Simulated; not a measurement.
# TmSi2Nb2, PBE with spin-orbit coupling: a self-consistent calculation at fixed positions

Program: an electronic-structure code (development build), plane waves with its own PAW datasets. The cell is a known structure type with other elements put in, at an estimated volume. It was generated, and needn't be a real material.

## Input

Lengths are in Å, energies in eV and positions fractional. Keys for the starting density, mixing and convergence are left out.

```yaml
crystal:
  lattice:
    - [0.0, 3.97825811, 0.0]
    - [3.97825811, 0.0, 0.0]
    - [1.98912856, 1.98912856, -5.19073093]
  atoms:
    - { symbol: Tm, position: [0.0, 0.0, 0.0], spin: 2, spin_axis: [0.33691, 0.33691, -0.87919] }
    - { symbol: Si, position: [0.386, 0.386, 0.228] }
    - { symbol: Si, position: [0.614, 0.614, 0.772] }
    - { symbol: Nb, position: [0.75, 0.25, 0.5], spin: 1, spin_axis: [0.33691, 0.33691, -0.87919] }
    - { symbol: Nb, position: [0.25, 0.75, 0.5], spin: 1, spin_axis: [0.33691, 0.33691, -0.87919] }
kpoints:
  mp_grid: { grid: [5, 5, 4], shift: [0.0, 0.0, 0.5] }
magnetization:
  noncollinear: true
  spin_orbit: true
scf:
  occupations: { method: fermi_dirac }
hamiltonian:
  pseudopotentials: { kind: paw_fr }
  xc: pbe
basis:
  ecutwfc: 420
```

## Result

- Free energy: -23306.3378 eV per cell, -4661.2676 eV per atom (its zero depends on the PAW datasets)
- Energy extrapolated to zero smearing: -23306.2073 eV per cell
- Valence electrons: 57
- k-points at the start of the run: 30
- Spin: spinor wavefunctions
- Total spin moment of the cell: about (0.0, 0.0, -1.2) μB

Electrons near each atom are the smooth valence density's integral over a sphere (radii in Å: Tm 1.40, Si 1.40, Nb 1.40). The spheres may overlap, only waves up to 11 Å⁻¹ are summed, and the values aren't ionic charges. The spin moments are the program's own, under a smooth weight round each atom that overlaps its neighbours', so an atom can show some of a neighbour's spin and they needn't add up to the total.

| Atom | Electrons | Spin moment (x, y, z), μB |
|---|---|---|
| Tm 1 | 20.88 | 0.02, 0.02, -1.12 |
| Si 2 | 4.12 | 0.00, 0.00, -0.01 |
| Si 3 | 4.12 | 0.00, 0.00, -0.01 |
| Nb 4 | 11.88 | 0.00, 0.00, -0.01 |
| Nb 5 | 11.88 | 0.00, 0.00, -0.01 |

Long-wave Fourier components of the smooth valence density, as its integral over the cell times exp(-iG·r), in electrons:

| h k l | d, Å | Re | Im |
|---|---|---|---|
| 0 0 1 | 5.191 | -0.14 | 0.00 |
| 0 1 0 | 3.715 | 14.8 | 0.00 |
| 1 0 0 | 3.715 | 14.8 | 0.00 |
| 0 1 1 | 3.715 | 14.8 | 0.00 |
| 1 0 1 | 3.715 | 14.8 | 0.00 |
| 1 -1 0 | 2.813 | 4.32 | 0.00 |
| 1 1 1 | 2.813 | 4.32 | 0.00 |
| 0 1 -1 | 2.611 | 15.2 | 0.00 |
| 1 0 -1 | 2.611 | 15.2 | 0.00 |
| 0 1 2 | 2.611 | 15.2 | 0.00 |
| 1 0 2 | 2.611 | 15.2 | 0.00 |
| 0 0 2 | 2.595 | 24.3 | 0.00 |
| 1 1 0 | 2.473 | 24.6 | 0.00 |
| 1 -1 1 | 2.473 | 24.6 | 0.00 |

This state isn't known to be the ground state. An open f shell has many self-consistent states, and a run often ends in a higher one.
